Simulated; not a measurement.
# Cs3TeF6, PBE: a self-consistent calculation at fixed positions

Program: an electronic-structure code (development build), plane waves with its own PAW datasets. The cell is a slab in vacuum. It was generated, and needn't be a real material.

## Input

Lengths are in Å, energies in eV and positions fractional. Keys for the starting density, mixing and convergence are left out.

```yaml
crystal:
  lattice:
    - [6.965738, 0.0, 0.0]
    - [-3.576968, 6.181012, 0.0]
    - [0.0, 0.0, 21.59157875]
  atoms:
    - { symbol: Cs, position: [0.288911, 0.69766, 0.52775421] }
    - { symbol: Cs, position: [0.62759, 0.36226, 0.46225054] }
    - { symbol: Cs, position: [0.95103, 0.034364, 0.59348533] }
    - { symbol: Te, position: [0.969136, 0.036449, 0.393672] }
    - { symbol: F, position: [0.88184, 0.503888, 0.60554015] }
    - { symbol: F, position: [0.097507, 0.303593, 0.44630818] }
    - { symbol: F, position: [0.69187, 0.895017, 0.44690993] }
    - { symbol: F, position: [0.479843, 0.096519, 0.606328] }
    - { symbol: F, position: [0.09851, 0.898168, 0.44804586] }
    - { symbol: F, position: [0.483119, 0.497994, 0.60563458] }
kpoints:
  mp_grid: { grid: [3, 3, 1], shift: [0.0, 0.5, 0.0] }
magnetization:
  spin_polarized: false
scf:
  occupations: { method: cold, width: 0.0887 }
  lower_state_search: "off"
hamiltonian:
  pseudopotentials: { kind: paw }
  xc: pbe
efield:
  axis: 3
  dipole_correction: true
basis:
  ecutwfc: 420
```

## Result

- Free energy: -28841.9709 eV per cell, -2884.1971 eV per atom (its zero depends on the PAW datasets)
- Energy extrapolated to zero smearing: -28841.9655 eV per cell
- Valence electrons: 85
- k-points at the start of the run: 5
- Spin: not polarised

Electrons near each atom are the smooth valence density's integral over a sphere (radii in Å: Cs 1.40, Te 1.40, F 0.96). The spheres may overlap, only waves up to 11 Å⁻¹ are summed, and the values aren't ionic charges.

| Atom | Electrons |
|---|---|
| Cs 1 | 6.69 |
| Cs 2 | 6.66 |
| Cs 3 | 6.66 |
| Te 4 | 14.14 |
| F 5 | 6.52 |
| F 6 | 6.67 |
| F 7 | 6.67 |
| F 8 | 6.53 |
| F 9 | 6.67 |
| F 10 | 6.52 |

Long-wave Fourier components of the smooth valence density, as its integral over the cell times exp(-iG·r), in electrons:

| h k l | d, Å | Re | Im |
|---|---|---|---|
| 0 0 1 | 21.592 | -73.0 | 0.90 |
| 0 0 2 | 10.796 | 42.5 | 0.43 |
| 0 0 3 | 7.197 | -6.60 | -5.08 |
| 0 1 0 | 6.181 | 13.5 | -5.24 |
| 1 -1 0 | 6.108 | 14.3 | 3.60 |
| 1 0 0 | 6.029 | 13.1 | 4.37 |
| 0 1 1 | 5.942 | -11.4 | -8.21 |
| 0 1 -1 | 5.942 | -10.5 | 15.2 |
| 1 -1 1 | 5.877 | -4.02 | -12.6 |
| 1 -1 -1 | 5.877 | -18.2 | 5.71 |
| 1 0 1 | 5.807 | -10.4 | -14.9 |
| 1 0 -1 | 5.807 | -11.0 | 9.15 |
| 0 0 4 | 5.398 | -20.9 | 12.2 |
| 0 1 2 | 5.364 | 5.55 | 19.2 |

This state isn't known to be the ground state.
